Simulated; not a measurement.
# H8S2Cd2, PBE: a self-consistent calculation at fixed positions

Program: an electronic-structure code (development build), plane waves with its own PAW datasets. The cell is a known structure type with other elements put in, then strained and with its atoms displaced. It was generated, and needn't be a real material.

## Input

Lengths are in Å, energies in eV and positions fractional. Keys for the starting density, mixing and convergence are left out.

```yaml
crystal:
  lattice:
    - [4.572018, -0.158693, 0.093043]
    - [-0.159398, 4.557126, -0.010202]
    - [0.129871, -0.014177, 6.670079]
  atoms:
    - { symbol: H, position: [0.351093, 0.669498, 0.002169] }
    - { symbol: H, position: [0.638597, 0.169008, 0.49691] }
    - { symbol: S, position: [0.665983, 0.733716, 0.998144] }
    - { symbol: S, position: [0.334556, 0.230878, 0.495407] }
    - { symbol: H, position: [0.706024, 0.039834, 0.002221] }
    - { symbol: H, position: [0.294602, 0.54522, 0.495125] }
    - { symbol: Cd, position: [0.137394, 0.246965, 0.99841] }
    - { symbol: Cd, position: [0.853685, 0.749112, 0.504852] }
    - { symbol: H, position: [0.802929, 0.605255, 0.178338] }
    - { symbol: H, position: [0.80839, 0.591908, 0.822012] }
    - { symbol: H, position: [0.198683, 0.101213, 0.681266] }
    - { symbol: H, position: [0.190563, 0.103254, 0.319387] }
kpoints:
  mp_grid: { grid: [4, 4, 3], shift: [0.5, 0.5, 0.0] }
magnetization:
  spin_polarized: false
scf:
  occupations: { method: fermi_dirac }
  lower_state_search: "off"
hamiltonian:
  pseudopotentials: { kind: paw }
  xc: pbe
basis:
  ecutwfc: 420
```

## Result

- Free energy: -18429.4865 eV per cell, -1535.7905 eV per atom (its zero depends on the PAW datasets)
- Energy extrapolated to zero smearing: -18429.4116 eV per cell
- Valence electrons: 60
- k-points at the start of the run: 24
- Spin: not polarised

Electrons near each atom are the smooth valence density's integral over a sphere (radii in Å: H 0.66, S 1.32, Cd 1.40). The spheres may overlap, only waves up to 11 Å⁻¹ are summed, and the values aren't ionic charges.

| Atom | Electrons |
|---|---|
| H 1 | 0.68 |
| H 2 | 0.68 |
| S 3 | 5.83 |
| S 4 | 5.83 |
| H 5 | 0.72 |
| H 6 | 0.67 |
| Cd 7 | 18.77 |
| Cd 8 | 18.75 |
| H 9 | 0.62 |
| H 10 | 0.64 |
| H 11 | 0.65 |
| H 12 | 0.66 |

Long-wave Fourier components of the smooth valence density, as its integral over the cell times exp(-iG·r), in electrons:

| h k l | d, Å | Re | Im |
|---|---|---|---|
| 0 0 1 | 6.666 | 0.05 | 0.58 |
| 1 0 0 | 4.561 | 16.5 | 0.57 |
| 0 1 0 | 4.549 | 0.27 | 0.02 |
| 1 0 1 | 3.836 | 0.38 | -16.2 |
| 0 1 -1 | 3.761 | -0.26 | -22.2 |
| 0 1 1 | 3.753 | -1.07 | -22.3 |
| 1 0 -1 | 3.697 | 1.08 | -16.9 |
| 1 -1 0 | 3.339 | 27.7 | -0.52 |
| 0 0 2 | 3.333 | 35.5 | -0.31 |
| 1 1 0 | 3.114 | -26.2 | -1.65 |
| 1 -1 1 | 3.023 | 0.01 | 20.1 |
| 1 -1 -1 | 2.949 | -0.37 | 19.1 |
| 1 1 1 | 2.850 | 0.67 | -19.5 |
| 1 1 -1 | 2.795 | 0.74 | -18.4 |

This state isn't known to be the ground state.
